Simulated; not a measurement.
# Pd2CeAg2Li4Pb2, LDA: a self-consistent calculation at fixed positions

Program: an electronic-structure code (development build), plane waves with its own PAW datasets. The cell is a stack of two films. It was generated, and needn't be a real material.

## Input

Lengths are in Å, energies in eV and positions fractional. Keys for the starting density, mixing and convergence are left out.

```yaml
crystal:
  lattice:
    - [4.308113, 0.015859, 0.029984]
    - [2.170941, 4.648369, -0.01957]
    - [0.07977, -0.086368, 12.278977]
  atoms:
    - { symbol: Pd, position: [0.176223, 0.287433, 0.085113] }
    - { symbol: Pd, position: [0.62135, 0.450725, 0.26139] }
    - { symbol: Ce, position: [0.907676, 0.866991, 0.178822] }
    - { symbol: Ag, position: [0.610093, 0.222204, 0.57129] }
    - { symbol: Ag, position: [0.286851, 0.888312, 0.872247] }
    - { symbol: Li, position: [0.258294, 0.898121, 0.416188] }
    - { symbol: Li, position: [0.942354, 0.557127, 0.717895] }
    - { symbol: Pb, position: [0.936885, 0.539143, 0.495155] }
    - { symbol: Pb, position: [0.60591, 0.224472, 0.789627] }
    - { symbol: Li, position: [0.280221, 0.889669, 0.640196] }
    - { symbol: Li, position: [0.931523, 0.562152, 0.945301] }
kpoints:
  mp_grid: { grid: [5, 4, 2], shift: [0.5, 0.0, 0.5] }
magnetization:
  spin_polarized: false
scf:
  occupations: { method: fermi_dirac, width: 0.0335 }
  lower_state_search: "off"
hamiltonian:
  pseudopotentials: { kind: paw }
  xc: lda
basis:
  ecutwfc: 420
```

## Result

- Free energy: -59014.1098 eV per cell, -5364.9191 eV per atom (its zero depends on the PAW datasets)
- Energy extrapolated to zero smearing: -59014.0770 eV per cell
- Valence electrons: 126
- k-points at the start of the run: 20
- Spin: not polarised

Electrons near each atom are the smooth valence density's integral over a sphere (radii in Å: Pd 1.40, Ce 1.40, Ag 1.40, Li 1.40, Pb 1.40). The spheres may overlap, only waves up to 11 Å⁻¹ are summed, and the values aren't ionic charges.

| Atom | Electrons |
|---|---|
| Pd 1 | 17.17 |
| Pd 2 | 17.12 |
| Ce 3 | 9.27 |
| Ag 4 | 18.15 |
| Ag 5 | 18.02 |
| Li 6 | 2.57 |
| Li 7 | 2.70 |
| Pb 8 | 12.11 |
| Pb 9 | 12.14 |
| Li 10 | 2.64 |
| Li 11 | 2.90 |

Long-wave Fourier components of the smooth valence density, as its integral over the cell times exp(-iG·r), in electrons:

| h k l | d, Å | Re | Im |
|---|---|---|---|
| 0 0 1 | 12.277 | 2.59 | 1.93 |
| 0 0 2 | 6.139 | -2.04 | -8.62 |
| 0 1 0 | 4.640 | -7.00 | -22.1 |
| 0 1 -1 | 4.361 | 11.1 | -15.8 |
| 0 1 1 | 4.320 | 12.8 | 25.2 |
| 0 0 3 | 4.092 | -30.8 | 17.0 |
| 1 1 0 | 3.918 | 7.17 | 0.07 |
| 1 0 0 | 3.896 | -8.51 | 2.70 |
| 1 1 1 | 3.740 | -11.9 | -10.4 |
| 1 0 1 | 3.733 | 13.8 | -36.2 |
| 0 1 -2 | 3.728 | 24.2 | -10.3 |
| 1 1 -1 | 3.726 | -1.30 | -17.6 |
| 1 0 -1 | 3.694 | 0.90 | -15.9 |
| 0 1 2 | 3.676 | -22.9 | 2.43 |

This state isn't known to be the ground state.
